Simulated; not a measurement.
# GeBaAg2Se4, HSE06: a self-consistent calculation at fixed positions

Program: an electronic-structure code (development build), plane waves with its own PAW datasets. The cell is strained, with displaced atoms. It was generated, and needn't be a real material.

## Input

Lengths are in Å, energies in eV and positions fractional. Keys for the starting density, mixing and convergence are left out.

```yaml
crystal:
  lattice:
    - [-3.480166, 3.729022, 4.002126]
    - [3.308163, -3.862692, 3.972664]
    - [3.540797, 3.921612, -4.119762]
  atoms:
    - { symbol: Ge, position: [0.484779, 0.492942, 0.997312] }
    - { symbol: Ba, position: [0.035419, 0.037347, 0.039709] }
    - { symbol: Ag, position: [0.736394, 0.20493, 0.508739] }
    - { symbol: Ag, position: [0.270251, 0.760867, 0.473643] }
    - { symbol: Se, position: [0.853264, 0.854143, 0.38017] }
    - { symbol: Se, position: [0.464168, 0.464843, 0.593594] }
    - { symbol: Se, position: [0.143402, 0.526131, 0.986589] }
    - { symbol: Se, position: [0.52138, 0.160275, 0.000503] }
kpoints:
  mp_grid: { grid: [2, 2, 2], shift: [0, 0, 0] }
magnetization:
  spin_polarized: false
scf:
  occupations: { method: cold, width: 0.1573 }
hamiltonian:
  pseudopotentials: { kind: paw }
  xc: hse06
basis:
  ecutwfc: 420
```

## Result

The hybrid ran on the mesh above. Its free energy and density were then corrected to a 4×4×4 mesh, by adding the change that a PBE run showed between the two meshes.

- Free energy: -47325.7514 eV per cell, -5915.7189 eV per atom (its zero depends on the PAW datasets)
- Valence electrons: 126
- k-points at the start of the run: 8
- Spin: not polarised

Electrons near each atom are the smooth valence density's integral over a sphere (radii in Å: Ge 1.40, Ba 1.40, Ag 1.40, Se 1.40). The spheres may overlap, only waves up to 11 Å⁻¹ are summed, and the values aren't ionic charges.

| Atom | Electrons |
|---|---|
| Ge 1 | 13.23 |
| Ba 2 | 7.34 |
| Ag 3 | 18.06 |
| Ag 4 | 17.98 |
| Se 5 | 15.15 |
| Se 6 | 15.04 |
| Se 7 | 15.22 |
| Se 8 | 15.18 |

Long-wave Fourier components of the smooth valence density, as the integral over the cell of the density times exp(-iG·r), in electrons:

| h k l | d, Å | Re | Im |
|---|---|---|---|
| 0 1 -1 | 5.606 | -25.0 | -1.24 |
| 1 0 0 | 5.432 | -19.4 | -3.66 |
| 1 0 -1 | 5.304 | -8.54 | -3.31 |
| 0 0 1 | 5.139 | -8.18 | -3.90 |
| 0 1 0 | 5.085 | -11.2 | -2.92 |
| 1 -1 0 | 5.061 | -5.31 | 3.66 |
| 1 1 -1 | 3.983 | -34.5 | 0.39 |
| 1 -1 1 | 3.823 | 6.67 | -6.22 |
| 1 -1 -1 | 3.422 | 7.38 | -2.59 |
| 1 1 -2 | 3.233 | 38.7 | 37.0 |
| 0 1 -2 | 3.151 | 6.70 | -22.5 |
| 2 0 -1 | 3.146 | 34.5 | -34.7 |
| 0 2 -1 | 3.114 | 30.7 | -30.4 |
| 1 1 0 | 3.070 | 34.4 | 37.2 |

This state isn't known to be the ground state.
